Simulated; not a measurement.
# P6TlRb3, RPBE with spin-orbit coupling: a self-consistent calculation at fixed positions

Program: an electronic-structure code (development build), plane waves with its own PAW datasets. The cell is a known structure type with other elements put in, at an estimated volume. It was generated, and needn't be a real material.

## Input

Lengths are in Å, energies in eV and positions fractional. Keys for the starting density, mixing and convergence are left out.

```yaml
crystal:
  lattice:
    - [0.0, 7.032437, 0.0]
    - [7.032437, 0.0, 0.0]
    - [3.516219, 3.516219, -4.992098]
  atoms:
    - { symbol: P, position: [0.0, 0.29, 0.0] }
    - { symbol: P, position: [0.29, 0.0, 0.0] }
    - { symbol: P, position: [0.0, 0.71, 0.0] }
    - { symbol: P, position: [0.71, 0.0, 0.0] }
    - { symbol: Tl, position: [0.0, 0.0, 0.0] }
    - { symbol: P, position: [0.21, 0.21, 0.58] }
    - { symbol: P, position: [0.79, 0.79, 0.42] }
    - { symbol: Rb, position: [0.5, 0.5, 0.0] }
    - { symbol: Rb, position: [0.75, 0.25, 0.5] }
    - { symbol: Rb, position: [0.25, 0.75, 0.5] }
kpoints:
  mp_grid: { grid: [3, 3, 4], shift: [0.0, 0.0, 0.0] }
magnetization:
  noncollinear: true
  spin_orbit: true
scf:
  occupations: { method: methfessel_paxton, width: 0.0158 }
hamiltonian:
  pseudopotentials: { kind: paw_fr }
  xc: rpbe
basis:
  ecutwfc: 420
```

## Result

- Free energy: -25849.7711 eV per cell, -2584.9771 eV per atom (its zero depends on the PAW datasets)
- Energy extrapolated to zero smearing: -25849.7712 eV per cell
- Valence electrons: 70
- k-points at the start of the run: 14
- Spin: spinor wavefunctions, with every site's spin moment under 0.01 μB

Electrons near each atom are the smooth valence density's integral over a sphere (radii in Å: P 1.39, Tl 1.40, Rb 1.40). The spheres may overlap, only waves up to 11 Å⁻¹ are summed, and the values aren't ionic charges.

| Atom | Electrons |
|---|---|
| P 1 | 4.91 |
| P 2 | 4.91 |
| P 3 | 4.91 |
| P 4 | 4.91 |
| Tl 5 | 13.63 |
| P 6 | 4.76 |
| P 7 | 4.76 |
| Rb 8 | 7.52 |
| Rb 9 | 7.60 |
| Rb 10 | 7.60 |

Long-wave Fourier components of the smooth valence density, as its integral over the cell times exp(-iG·r), in electrons:

| h k l | d, Å | Re | Im |
|---|---|---|---|
| 0 1 0 | 5.749 | 11.3 | 0.00 |
| 1 0 0 | 5.749 | 11.3 | 0.00 |
| 0 1 1 | 5.749 | 11.3 | 0.00 |
| 1 0 1 | 5.749 | 11.3 | 0.00 |
| 0 0 1 | 4.992 | 11.1 | 0.00 |
| 1 1 1 | 4.973 | 6.82 | 0.00 |
| 1 -1 0 | 4.973 | 6.82 | 0.00 |
| 1 1 0 | 3.523 | 16.3 | 0.00 |
| 1 -1 1 | 3.523 | 16.3 | 0.00 |
| 1 -1 -1 | 3.523 | 16.3 | 0.00 |
| 1 1 2 | 3.523 | 16.3 | 0.00 |
| 0 2 1 | 3.516 | 28.0 | 0.00 |
| 2 0 1 | 3.516 | 28.0 | 0.00 |
| 0 1 -1 | 3.008 | 2.67 | 0.00 |

This state isn't known to be the ground state.
